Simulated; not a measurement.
# TbGe3, PBE: a self-consistent calculation at fixed positions

Program: an electronic-structure code (development build), plane waves with its own PAW datasets. The cell is a known structure type with other elements put in, then strained and with its atoms displaced. It was generated, and needn't be a real material.

## Input

Lengths are in Å, energies in eV and positions fractional. Keys for the starting density, mixing and convergence are left out.

```yaml
crystal:
  lattice:
    - [4.287543, 0.005382, 0.006377]
    - [0.005382, 4.29632, -0.02856]
    - [0.006377, -0.02856, 4.27729]
  atoms:
    - { symbol: Tb, position: [0.024235, 0.013928, 0.034664] }
    - { symbol: Ge, position: [0.982221, 0.486027, 0.538232] }
    - { symbol: Ge, position: [0.540617, 0.995652, 0.499834] }
    - { symbol: Ge, position: [0.486113, 0.49135, 0.018811] }
kpoints:
  mp_grid: { grid: [4, 4, 4], shift: [0.0, 0.5, 0.0] }
magnetization:
  spin_polarized: false
scf:
  occupations: { method: fermi_dirac }
  lower_state_search: "off"
hamiltonian:
  pseudopotentials: { kind: paw }
  xc: pbe
basis:
  ecutwfc: 420
```

## Result

- Free energy: -22825.5721 eV per cell, -5706.3930 eV per atom (its zero depends on the PAW datasets)
- Energy extrapolated to zero smearing: -22825.2162 eV per cell
- Valence electrons: 61
- k-points at the start of the run: 32
- Spin: not polarised

Electrons near each atom are the smooth valence density's integral over a sphere (radii in Å: Tb 1.40, Ge 1.40). The spheres may overlap, only waves up to 11 Å⁻¹ are summed, and the values aren't ionic charges.

| Atom | Electrons |
|---|---|
| Tb 1 | 17.03 |
| Ge 2 | 12.84 |
| Ge 3 | 12.85 |
| Ge 4 | 12.83 |

Long-wave Fourier components of the smooth valence density, as its integral over the cell times exp(-iG·r), in electrons:

| h k l | d, Å | Re | Im |
|---|---|---|---|
| 0 1 0 | 4.296 | 3.15 | -2.59 |
| 1 0 0 | 4.287 | 3.31 | 0.93 |
| 0 0 1 | 4.277 | 3.04 | -1.79 |
| 0 1 -1 | 3.051 | 1.54 | 2.73 |
| 1 1 0 | 3.039 | 1.98 | -1.16 |
| 1 0 1 | 3.033 | 0.96 | -5.14 |
| 1 -1 0 | 3.031 | 2.33 | 2.06 |
| 1 0 -1 | 3.023 | 2.42 | -7.01 |
| 0 1 1 | 3.011 | 1.31 | -4.65 |
| 1 -1 1 | 2.486 | 34.6 | -7.69 |
| 1 1 -1 | 2.486 | 34.2 | 3.68 |
| 1 1 1 | 2.469 | 34.1 | -6.39 |
| 1 -1 -1 | 2.460 | 34.4 | 2.61 |
| 0 2 0 | 2.148 | 31.1 | 1.13 |

This state isn't known to be the ground state.
